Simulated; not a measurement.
# CdK4P2, a composed functional: a self-consistent calculation at fixed positions

Program: an electronic-structure code (development build), plane waves with its own PAW datasets. The cell is a known structure type with other elements put in, then strained and with its atoms displaced. It was generated, and needn't be a real material.

## Input

Lengths are in Å, energies in eV and positions fractional. Keys for the starting density, mixing and convergence are left out.

```yaml
crystal:
  lattice:
    - [3.001621, 5.582359, -0.088986]
    - [-3.236438, 5.71793, -0.007633]
    - [-3.286972, 1.862843, 10.563965]
  atoms:
    - { symbol: Cd, position: [0.021895, 0.036688, 0.014316] }
    - { symbol: K, position: [0.378299, 0.220319, 0.178827] }
    - { symbol: K, position: [0.624555, 0.796469, 0.831558] }
    - { symbol: P, position: [0.101064, 0.772519, 0.259118] }
    - { symbol: P, position: [0.891923, 0.233241, 0.721989] }
    - { symbol: K, position: [0.20133, 0.592336, 0.641825] }
    - { symbol: K, position: [0.790599, 0.393735, 0.399975] }
kpoints:
  mp_grid: { grid: [4, 4, 2], shift: [0.0, 0.0, 0.0] }
magnetization:
  spin_polarized: false
scf:
  occupations: { method: fermi_dirac }
  lower_state_search: "off"
hamiltonian:
  pseudopotentials: { kind: paw }
  xc: { exchange: { rpw86: 0.46, slater: 0.54 }, correlation: pbe }
basis:
  ecutwfc: 420
```

## Result

- Free energy: -15696.7407 eV per cell, -2242.3915 eV per atom (its zero depends on the PAW datasets)
- Energy extrapolated to zero smearing: -15696.7228 eV per cell
- Valence electrons: 66
- k-points at the start of the run: 20
- Spin: not polarised

Electrons near each atom are the smooth valence density's integral over a sphere (radii in Å: Cd 1.40, K 1.40, P 1.39). The spheres may overlap, only waves up to 11 Å⁻¹ are summed, and the values aren't ionic charges.

| Atom | Electrons |
|---|---|
| Cd 1 | 18.59 |
| K 2 | 7.79 |
| K 3 | 7.78 |
| P 4 | 4.04 |
| P 5 | 3.98 |
| K 6 | 7.78 |
| K 7 | 7.78 |

Long-wave Fourier components of the smooth valence density, as its integral over the cell times exp(-iG·r), in electrons:

| h k l | d, Å | Re | Im |
|---|---|---|---|
| 0 0 1 | 10.536 | 13.8 | -0.44 |
| 1 1 0 | 5.575 | 14.7 | -5.25 |
| 0 1 1 | 5.487 | 16.2 | -4.51 |
| 1 1 1 | 5.287 | 8.85 | -6.65 |
| 0 0 2 | 5.268 | 1.89 | -3.71 |
| 1 0 0 | 5.258 | 17.0 | -2.03 |
| 0 1 0 | 5.220 | 9.66 | -4.61 |
| 1 0 -1 | 5.124 | 13.1 | -2.76 |
| 1 1 -1 | 4.633 | 4.33 | -2.81 |
| 0 1 2 | 4.577 | 7.58 | -6.89 |
| 1 0 1 | 4.374 | 5.00 | -4.13 |
| 1 1 2 | 4.174 | 31.9 | -12.7 |
| 1 0 -2 | 4.151 | 34.6 | 5.39 |
| 0 1 -1 | 4.145 | 34.3 | 0.16 |

This state isn't known to be the ground state.
